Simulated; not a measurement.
# Ga4Ge4Li4, a composed functional: a self-consistent calculation at fixed positions

Program: an electronic-structure code (development build), plane waves with its own PAW datasets. The cell is strained, with displaced atoms. It was generated, and needn't be a real material.

## Input

Lengths are in Å, energies in eV and positions fractional. Keys for the starting density, mixing and convergence are left out.

```yaml
crystal:
  lattice:
    - [6.489552, 3.725063, -0.150532]
    - [-2.134455, 3.675302, -0.092638]
    - [4.264974, -0.176062, 6.705148]
  atoms:
    - { symbol: Ga, position: [0.151551, 0.505606, 0.054486] }
    - { symbol: Ga, position: [0.65119, 0.016877, 0.018435] }
    - { symbol: Ga, position: [0.073304, 0.314287, 0.572418] }
    - { symbol: Ga, position: [0.553771, 0.753252, 0.554961] }
    - { symbol: Ge, position: [0.444936, 0.259626, 0.46469] }
    - { symbol: Ge, position: [0.953572, 0.720547, 0.426777] }
    - { symbol: Ge, position: [0.351938, 0.915825, 0.96973] }
    - { symbol: Ge, position: [0.848581, 0.495614, 0.948383] }
    - { symbol: Li, position: [0.345822, 0.62438, 0.273501] }
    - { symbol: Li, position: [0.856256, 0.128158, 0.268013] }
    - { symbol: Li, position: [0.133755, 0.888958, 0.735916] }
    - { symbol: Li, position: [0.628447, 0.373933, 0.77015] }
kpoints:
  mp_grid: { grid: [3, 5, 3], shift: [0.0, 0.0, 0.0] }
magnetization:
  spin_polarized: false
scf:
  occupations: { method: gaussian, width: 0.0538 }
  lower_state_search: "off"
hamiltonian:
  pseudopotentials: { kind: paw }
  xc: { exchange: { pbe: 0.62, rpw86: 0.38 }, correlation: vwn5 }
basis:
  ecutwfc: 420
```

## Result

- Free energy: -33522.5400 eV per cell, -2793.5450 eV per atom (its zero depends on the PAW datasets)
- Energy extrapolated to zero smearing: -33522.5387 eV per cell
- Valence electrons: 120
- k-points at the start of the run: 23
- Spin: not polarised

Electrons near each atom are the smooth valence density's integral over a sphere (radii in Å: Ga 1.40, Ge 1.40, Li 1.40). The spheres may overlap, only waves up to 11 Å⁻¹ are summed, and the values aren't ionic charges.

| Atom | Electrons |
|---|---|
| Ga 1 | 12.19 |
| Ga 2 | 12.15 |
| Ga 3 | 12.14 |
| Ga 4 | 12.15 |
| Ge 5 | 13.13 |
| Ge 6 | 13.03 |
| Ge 7 | 13.10 |
| Ge 8 | 13.11 |
| Li 9 | 2.63 |
| Li 10 | 2.58 |
| Li 11 | 2.65 |
| Li 12 | 2.65 |

Long-wave Fourier components of the smooth valence density, as the integral over the cell of the density times exp(-iG·r), in electrons:

| h k l | d, Å | Re | Im |
|---|---|---|---|
| 0 0 1 | 6.725 | 1.26 | 1.89 |
| 1 0 0 | 6.653 | -0.51 | -2.03 |
| 1 0 1 | 6.424 | -1.33 | 0.03 |
| 0 1 -1 | 4.102 | 2.87 | 3.98 |
| 0 1 0 | 3.999 | -8.11 | 5.07 |
| 1 0 -1 | 3.917 | 2.08 | 4.72 |
| 1 0 2 | 3.777 | -15.3 | 0.29 |
| 2 0 1 | 3.739 | -33.8 | 2.11 |
| 1 -1 1 | 3.703 | -36.7 | 2.76 |
| 1 1 0 | 3.683 | -29.0 | 1.74 |
| 0 0 2 | 3.362 | 56.2 | 1.86 |
| 2 0 0 | 3.327 | 15.9 | -0.19 |
| 1 1 -1 | 3.313 | -21.2 | -4.87 |
| 1 -1 2 | 3.269 | 20.7 | -1.10 |

This state isn't known to be the ground state.
